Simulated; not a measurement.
# Li4Co2Sn2Se8, r2SCAN: a self-consistent calculation at fixed positions

Program: an electronic-structure code (development build), plane waves with its own PAW datasets. The cell is a known structure type with other elements put in, at an estimated volume. It was generated, and needn't be a real material.

## Input

Lengths are in Å, energies in eV and positions fractional. Keys for the starting density, mixing and convergence are left out.

```yaml
crystal:
  lattice:
    - [6.618994, 0.0, 0.0]
    - [0.0, 7.010507, 0.0]
    - [0.001732, 0.0, 8.285638]
  atoms:
    - { symbol: Li, position: [0.296, 0.1626, 0.447] }
    - { symbol: Li, position: [0.796, 0.8374, 0.947] }
    - { symbol: Li, position: [0.308, 0.66, 0.207] }
    - { symbol: Li, position: [0.808, 0.34, 0.707] }
    - { symbol: Co, position: [0.7995, 0.32729, 0.2065] }
    - { symbol: Co, position: [0.2995, 0.67271, 0.7065] }
    - { symbol: Sn, position: [0.29901, 0.17253, 0.95221] }
    - { symbol: Sn, position: [0.79901, 0.82747, 0.45221] }
    - { symbol: Se, position: [0.4287, 0.3297, 0.1985] }
    - { symbol: Se, position: [0.9287, 0.6703, 0.6985] }
    - { symbol: Se, position: [0.9231, 0.183, 0.9564] }
    - { symbol: Se, position: [0.4231, 0.817, 0.4564] }
    - { symbol: Se, position: [0.4177, 0.837, 0.9502] }
    - { symbol: Se, position: [0.9177, 0.163, 0.4502] }
    - { symbol: Se, position: [0.424, 0.342, 0.7082] }
    - { symbol: Se, position: [0.924, 0.658, 0.2082] }
kpoints:
  mp_grid: { grid: [3, 3, 2], shift: [0.0, 0.0, 0.5] }
magnetization:
  spin_polarized: false
scf:
  occupations: { method: fermi_dirac }
  lower_state_search: "off"
hamiltonian:
  pseudopotentials: { kind: paw }
  xc: r2scan
basis:
  ecutwfc: 500
```

## Result

- Free energy: -66994.6415 eV per cell, -4187.1651 eV per atom (its zero depends on the PAW datasets)
- Energy extrapolated to zero smearing: -66994.2942 eV per cell
- Valence electrons: 202
- k-points at the start of the run: 6
- Spin: not polarised

Electrons near each atom are the smooth valence density's integral over a sphere (radii in Å: Li 1.40, Co 1.39, Sn 1.40, Se 1.40). The spheres may overlap, only waves up to 11 Å⁻¹ are summed, and the values aren't ionic charges.

| Atom | Electrons |
|---|---|
| Li 1 | 2.74 |
| Li 2 | 2.74 |
| Li 3 | 2.85 |
| Li 4 | 2.85 |
| Co 5 | 16.34 |
| Co 6 | 16.34 |
| Sn 7 | 12.39 |
| Sn 8 | 12.39 |
| Se 9 | 15.13 |
| Se 10 | 15.13 |
| Se 11 | 15.13 |
| Se 12 | 15.13 |
| Se 13 | 15.12 |
| Se 14 | 15.12 |
| Se 15 | 15.10 |
| Se 16 | 15.10 |

Long-wave Fourier components of the smooth valence density, as its integral over the cell times exp(-iG·r), in electrons:

| h k l | d, Å | Re | Im |
|---|---|---|---|
| 0 1 0 | 7.011 | -6.33 | 0.00 |
| 0 1 1 | 5.352 | -18.5 | -25.0 |
| 0 1 -1 | 5.352 | 18.5 | -25.0 |
| 1 0 1 | 5.172 | 25.9 | -20.3 |
| 1 0 -1 | 5.171 | -33.9 | -0.89 |
| 1 1 0 | 4.813 | 8.88 | -2.98 |
| 1 -1 0 | 4.813 | -8.88 | 2.98 |
| 1 1 1 | 4.162 | -13.4 | -8.04 |
| 1 -1 1 | 4.162 | -13.4 | -8.04 |
| 1 1 -1 | 4.161 | 3.90 | -13.9 |
| 1 -1 -1 | 4.161 | 3.90 | -13.9 |
| 0 0 2 | 4.143 | -8.16 | -3.00 |
| 0 1 2 | 3.567 | 60.7 | 39.9 |
| 0 1 -2 | 3.567 | 60.7 | -39.9 |

This state isn't known to be the ground state.
